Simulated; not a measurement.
# Rh2B3, a composed functional: a self-consistent calculation at fixed positions

Program: an electronic-structure code (development build), plane waves with its own PAW datasets. The cell is a known structure type with other elements put in, then strained and with its atoms displaced. It was generated, and needn't be a real material.

## Input

Lengths are in Å, energies in eV and positions fractional. Keys for the starting density, mixing and convergence are left out.

```yaml
crystal:
  lattice:
    - [0.012904, 3.320336, -0.02982]
    - [3.339841, 0.012904, 0.033619]
    - [1.628069, 1.709465, -4.799986]
  atoms:
    - { symbol: Rh, position: [0.757882, 0.242125, 0.498776] }
    - { symbol: Rh, position: [0.250176, 0.744465, 0.500628] }
    - { symbol: B, position: [0.002706, 0.999438, 0.003589] }
    - { symbol: B, position: [0.322323, 0.320476, 0.356731] }
    - { symbol: B, position: [0.679333, 0.683976, 0.6327] }
kpoints:
  mp_grid: { grid: [6, 6, 4], shift: [0.0, 0.0, 0.0] }
magnetization:
  spin_polarized: false
scf:
  occupations: { method: fermi_dirac }
  lower_state_search: "off"
hamiltonian:
  pseudopotentials: { kind: paw }
  xc: { exchange: r2scan, correlation: pbesol }
basis:
  ecutwfc: 500
```

## Result

- Free energy: -13304.8047 eV per cell, -2660.9609 eV per atom (its zero depends on the PAW datasets)
- Energy extrapolated to zero smearing: -13304.7820 eV per cell
- Valence electrons: 43
- k-points at the start of the run: 76
- Spin: not polarised

Electrons near each atom are the smooth valence density's integral over a sphere (radii in Å: Rh 1.40, B 1.15). The spheres may overlap, only waves up to 11 Å⁻¹ are summed, and the values aren't ionic charges.

| Atom | Electrons |
|---|---|
| Rh 1 | 18.47 |
| Rh 2 | 18.47 |
| B 3 | 2.04 |
| B 4 | 4.81 |
| B 5 | 4.99 |

Long-wave Fourier components of the smooth valence density, as its integral over the cell times exp(-iG·r), in electrons:

| h k l | d, Å | Re | Im |
|---|---|---|---|
| 0 0 1 | 4.801 | -28.8 | -0.19 |
| 0 1 0 | 3.174 | 0.25 | 0.04 |
| 1 0 1 | 3.155 | -0.30 | -0.08 |
| 0 1 1 | 3.134 | -0.23 | -0.06 |
| 1 0 0 | 3.120 | 0.57 | -0.02 |
| 0 0 2 | 2.400 | 17.8 | 0.03 |
| 1 1 1 | 2.364 | -14.5 | -0.32 |
| 1 -1 0 | 2.345 | -14.4 | 1.15 |
| 0 1 -1 | 2.334 | 2.39 | -0.06 |
| 1 0 2 | 2.325 | 2.59 | 0.05 |
| 0 1 2 | 2.288 | 2.60 | 0.08 |
| 1 0 -1 | 2.284 | 1.81 | -0.04 |
| 1 -1 1 | 2.130 | 14.2 | -1.03 |
| 1 1 0 | 2.122 | 14.1 | 0.24 |

This state isn't known to be the ground state.
